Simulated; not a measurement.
# TlCF2, a composed functional: a self-consistent calculation at fixed positions

Program: an electronic-structure code (development build), plane waves with its own PAW datasets. The cell is a known structure type with other elements put in, at an estimated volume. It was generated, and needn't be a real material.

## Input

Lengths are in Å, energies in eV and positions fractional. Keys for the starting density, mixing and convergence are left out.

```yaml
crystal:
  lattice:
    - [3.853904, 0.0, 0.0]
    - [-1.926952, 3.337584, 0.0]
    - [0.0, -2.225053, 5.294448]
  atoms:
    - { symbol: Tl, position: [0.0, 0.0, 0.0] }
    - { symbol: C, position: [0.5, 0.0, 0.5] }
    - { symbol: F, position: [0.4175, 0.835, 0.2525] }
    - { symbol: F, position: [0.5825, 0.165, 0.7475] }
kpoints:
  mp_grid: { grid: [4, 4, 2], shift: [0, 0, 0] }
magnetization:
  spin_polarized: false
scf:
  occupations: { method: fermi_dirac }
hamiltonian:
  pseudopotentials: { kind: paw }
  xc: { preset: r2scan0, exx: 0.09 }
basis:
  ecutwfc: 500
```

## Result

The hybrid ran on the mesh above. Its free energy and density were then corrected to a 6×6×4 mesh, by adding the change that an r2SCAN run showed between the two meshes.

- Free energy: -13317.4436 eV per cell, -3329.3609 eV per atom (its zero depends on the PAW datasets)
- Valence electrons: 31
- k-points at the start of the run: 14
- Spin: not polarised

Electrons near each atom are the smooth valence density's integral over a sphere (radii in Å: Tl 1.40, C 1.06, F 0.96). The spheres may overlap, only waves up to 11 Å⁻¹ are summed, and the values aren't ionic charges.

| Atom | Electrons |
|---|---|
| Tl 1 | 11.25 |
| C 2 | 4.84 |
| F 3 | 6.92 |
| F 4 | 6.92 |

Long-wave Fourier components of the smooth valence density, as its integral over the cell times exp(-iG·r), in electrons:

| h k l | d, Å | Re | Im |
|---|---|---|---|
| 0 0 1 | 5.294 | 6.73 | 0.00 |
| 0 1 -1 | 3.266 | -4.31 | 0.00 |
| 1 0 0 | 3.266 | -4.32 | 0.00 |
| 1 -1 0 | 3.266 | -4.32 | 0.00 |
| 0 1 0 | 3.077 | 14.7 | 0.00 |
| 1 0 -1 | 3.077 | 14.7 | 0.00 |
| 1 -1 1 | 3.077 | 14.7 | 0.00 |
| 0 0 2 | 2.647 | -1.94 | 0.00 |
| 0 1 -2 | 2.555 | 2.66 | 0.00 |
| 1 0 1 | 2.555 | 2.67 | 0.00 |
| 1 -1 -1 | 2.555 | 2.67 | 0.00 |
| 0 1 1 | 2.301 | 11.3 | 0.00 |
| 1 0 -2 | 2.301 | 11.3 | 0.00 |
| 1 -1 2 | 2.301 | 11.3 | 0.00 |

This state isn't known to be the ground state.
